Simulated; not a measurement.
# KAlAg2S4, a composed functional: a self-consistent calculation at fixed positions

Program: an electronic-structure code (development build), plane waves with its own PAW datasets. The cell is disordered. It was generated, and needn't be a real material.

## Input

Lengths are in Å, energies in eV and positions fractional. Keys for the starting density, mixing and convergence are left out.

```yaml
crystal:
  lattice:
    - [6.19881, -0.213142, -0.716824]
    - [-0.339272, 5.500277, -1.37718]
    - [-0.666457, 0.912622, 6.019711]
  atoms:
    - { symbol: K, position: [0.720527, 0.292064, 0.856252] }
    - { symbol: Al, position: [0.689407, 0.65993, 0.302392] }
    - { symbol: Ag, position: [0.477277, 0.112924, 0.289386] }
    - { symbol: Ag, position: [0.000652, 0.113982, 0.38164] }
    - { symbol: S, position: [0.106745, 0.690897, 0.144893] }
    - { symbol: S, position: [0.91621, 0.791702, 0.728844] }
    - { symbol: S, position: [0.210979, 0.145768, 0.853046] }
    - { symbol: S, position: [0.358684, 0.575609, 0.515598] }
kpoints:
  mp_grid: { grid: [3, 3, 3], shift: [0.5, 0.5, 0.5] }
magnetization:
  spin_polarized: false
scf:
  occupations: { method: fermi_dirac }
  lower_state_search: "off"
hamiltonian:
  pseudopotentials: { kind: paw }
  xc:
    exchange: { pbe: { weight: 1.0, kappa: 0.641, mu: 0.2237 } }
    correlation: pbesol
basis:
  ecutwfc: 420
```

## Result

- Free energy: -20890.1913 eV per cell, -2611.2739 eV per atom (its zero depends on the PAW datasets)
- Energy extrapolated to zero smearing: -20890.1271 eV per cell
- Valence electrons: 74
- k-points at the start of the run: 14
- Spin: not polarised

Electrons near each atom are the smooth valence density's integral over a sphere (radii in Å: K 1.40, Al 1.40, Ag 1.40, S 1.32). The spheres may overlap, only waves up to 11 Å⁻¹ are summed, and the values aren't ionic charges.

| Atom | Electrons |
|---|---|
| K 1 | 7.85 |
| Al 2 | 1.62 |
| Ag 3 | 17.83 |
| Ag 4 | 17.81 |
| S 5 | 4.96 |
| S 6 | 5.03 |
| S 7 | 5.00 |
| S 8 | 4.99 |

Long-wave Fourier components of the smooth valence density, as its integral over the cell times exp(-iG·r), in electrons:

| h k l | d, Å | Re | Im |
|---|---|---|---|
| 1 0 0 | 6.059 | 4.27 | -2.60 |
| 0 0 1 | 5.934 | -12.1 | -18.3 |
| 0 1 0 | 5.637 | 20.6 | -20.0 |
| 1 0 -1 | 4.840 | 3.31 | -2.46 |
| 0 1 -1 | 4.319 | 1.01 | 19.7 |
| 1 -1 0 | 4.319 | 0.68 | -6.90 |
| 1 1 0 | 3.959 | 5.25 | 2.61 |
| 0 1 1 | 3.888 | -17.1 | -12.0 |
| 1 0 1 | 3.818 | -9.90 | 7.86 |
| 1 1 -1 | 3.702 | -7.10 | -2.85 |
| 1 -1 -1 | 3.643 | -9.65 | -14.6 |
| 1 -1 1 | 3.358 | -10.3 | -6.17 |
| 2 0 0 | 3.030 | 18.9 | 2.44 |
| 2 0 -1 | 2.996 | -16.8 | 17.9 |

This state isn't known to be the ground state.
